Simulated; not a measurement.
# Zn6FeSb2, HSE06: a self-consistent calculation at fixed positions

Program: an electronic-structure code (development build), plane waves with its own PAW datasets. The cell is a known structure type with other elements put in, then strained and with its atoms displaced. It was generated, and needn't be a real material.

## Input

Lengths are in Å, energies in eV and positions fractional. Keys for the starting density, mixing and convergence are left out.

```yaml
crystal:
  lattice:
    - [6.658745, -0.037894, -0.086993]
    - [-3.36219, 5.935135, 0.00304]
    - [-0.044712, -0.02401, 3.536222]
  atoms:
    - { symbol: Zn, position: [0.242319, 0.001988, 0.984632] }
    - { symbol: Zn, position: [0.774578, 0.767526, 0.996705] }
    - { symbol: Zn, position: [0.980747, 0.226329, 0.032409] }
    - { symbol: Zn, position: [0.592553, 0.977777, 0.546598] }
    - { symbol: Zn, position: [0.39476, 0.394697, 0.539425] }
    - { symbol: Zn, position: [0.997881, 0.541188, 0.514782] }
    - { symbol: Fe, position: [0.984998, 0.962995, 0.481555] }
    - { symbol: Sb, position: [0.352546, 0.692733, 0.974177] }
    - { symbol: Sb, position: [0.687041, 0.357346, 0.115468] }
kpoints:
  mp_grid: { grid: [2, 2, 3], shift: [0, 0, 0] }
magnetization:
  spin_polarized: false
scf:
  occupations: { method: fermi_dirac }
hamiltonian:
  pseudopotentials: { kind: paw }
  xc: hse06
basis:
  ecutwfc: 420
```

## Result

The hybrid ran on the mesh above. Its free energy and density were then corrected to a 3×3×5 mesh, by adding the change that a PBE run showed between the two meshes.

- Free energy: -37363.0757 eV per cell, -4151.4529 eV per atom (its zero depends on the PAW datasets)
- Valence electrons: 118
- k-points at the start of the run: 8
- Spin: not polarised

Electrons near each atom are the smooth valence density's integral over a sphere (radii in Å: Zn 1.40, Fe 1.40, Sb 1.40). The spheres may overlap, only waves up to 11 Å⁻¹ are summed, and the values aren't ionic charges.

| Atom | Electrons |
|---|---|
| Zn 1 | 11.50 |
| Zn 2 | 11.78 |
| Zn 3 | 11.44 |
| Zn 4 | 11.47 |
| Zn 5 | 11.28 |
| Zn 6 | 11.62 |
| Fe 7 | 16.04 |
| Sb 8 | 13.52 |
| Sb 9 | 13.53 |

Long-wave Fourier components of the smooth valence density, as its integral over the cell times exp(-iG·r), in electrons:

| h k l | d, Å | Re | Im |
|---|---|---|---|
| 0 1 0 | 5.915 | 7.11 | 2.93 |
| 1 -1 0 | 5.830 | 5.55 | 1.30 |
| 1 0 0 | 5.773 | 8.12 | 3.57 |
| 0 0 1 | 3.535 | 5.37 | -1.57 |
| 1 -2 0 | 3.410 | 18.0 | -0.17 |
| 1 1 0 | 3.376 | 9.78 | -2.09 |
| 2 -1 0 | 3.328 | 10.2 | -2.21 |
| 1 0 -1 | 3.055 | -12.2 | 3.97 |
| 0 1 -1 | 3.053 | 5.52 | -0.23 |
| 1 -1 -1 | 3.044 | 1.29 | -0.83 |
| 0 1 1 | 3.016 | -8.12 | 4.78 |
| 1 -1 1 | 3.002 | -9.60 | -0.06 |
| 1 0 1 | 2.976 | 2.99 | -4.99 |
| 0 2 0 | 2.958 | 11.2 | 13.4 |

This state isn't known to be the ground state.
